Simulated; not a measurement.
# B4CCl6, PBE: a self-consistent calculation at fixed positions

Program: an electronic-structure code (development build), plane waves with its own PAW datasets. The cell is a crystal's, with a point defect. It was generated, and needn't be a real material.

## Input

Lengths are in Å, energies in eV and positions fractional. Keys for the starting density, mixing and convergence are left out.

```yaml
crystal:
  lattice:
    - [5.390441, 3.016254, 2.566459]
    - [-5.524642, 3.206436, 2.620252]
    - [0.097602, -6.128521, 2.473489]
  atoms:
    - { symbol: B, position: [0.321535, 0.332637, 0.312459] }
    - { symbol: B, position: [0.285124, 0.291927, 0.051504] }
    - { symbol: B, position: [0.071399, 0.313291, 0.322626] }
    - { symbol: B, position: [0.328626, 0.066226, 0.312628] }
    - { symbol: C, position: [0.49019, 0.506014, 0.502861] }
    - { symbol: Cl, position: [0.129199, 0.107467, 0.821094] }
    - { symbol: Cl, position: [0.781752, 0.11243, 0.129934] }
    - { symbol: Cl, position: [0.116256, 0.817184, 0.123512] }
    - { symbol: Cl, position: [0.535378, 0.533807, 0.086588] }
    - { symbol: Cl, position: [0.080086, 0.54406, 0.526197] }
    - { symbol: Cl, position: [0.544441, 0.083859, 0.552097] }
kpoints:
  mp_grid: { grid: [3, 3, 3], shift: [0.5, 0.5, 0.5] }
magnetization:
  spin_polarized: false
scf:
  occupations: { method: fermi_dirac }
  lower_state_search: "off"
hamiltonian:
  pseudopotentials: { kind: paw }
  xc: pbe
basis:
  ecutwfc: 420
```

## Result

- Free energy: -7350.7740 eV per cell, -668.2522 eV per atom (its zero depends on the PAW datasets)
- Energy extrapolated to zero smearing: -7350.7738 eV per cell
- Valence electrons: 58
- k-points at the start of the run: 14
- Spin: not polarised

Electrons near each atom are the smooth valence density's integral over a sphere (radii in Å: B 1.15, C 1.06, Cl 1.28). The spheres may overlap, only waves up to 11 Å⁻¹ are summed, and the values aren't ionic charges.

| Atom | Electrons |
|---|---|
| B 1 | 4.19 |
| B 2 | 3.81 |
| B 3 | 3.25 |
| B 4 | 3.19 |
| C 5 | 3.52 |
| Cl 6 | 6.59 |
| Cl 7 | 6.27 |
| Cl 8 | 6.37 |
| Cl 9 | 6.25 |
| Cl 10 | 6.37 |
| Cl 11 | 6.31 |

Long-wave Fourier components of the smooth valence density, as its integral over the cell times exp(-iG·r), in electrons:

| h k l | d, Å | Re | Im |
|---|---|---|---|
| 0 1 0 | 6.034 | 0.92 | -9.58 |
| 1 0 0 | 5.913 | -0.90 | -9.92 |
| 0 0 1 | 5.823 | 0.31 | -10.4 |
| 1 -1 0 | 5.455 | 3.83 | -0.71 |
| 0 1 -1 | 5.443 | 5.34 | -1.16 |
| 1 0 -1 | 5.282 | 3.48 | -0.05 |
| 1 -1 1 | 4.012 | 11.4 | -1.10 |
| 1 1 -1 | 3.998 | 8.44 | -0.66 |
| 1 -1 -1 | 3.951 | 9.81 | -0.89 |
| 1 1 0 | 3.569 | 3.23 | 4.53 |
| 0 1 1 | 3.532 | 4.23 | 3.27 |
| 1 0 1 | 3.528 | 3.21 | 2.55 |
| 0 2 -1 | 3.280 | -11.1 | -0.78 |
| 1 -2 0 | 3.269 | -11.3 | 0.28 |

This state isn't known to be the ground state.
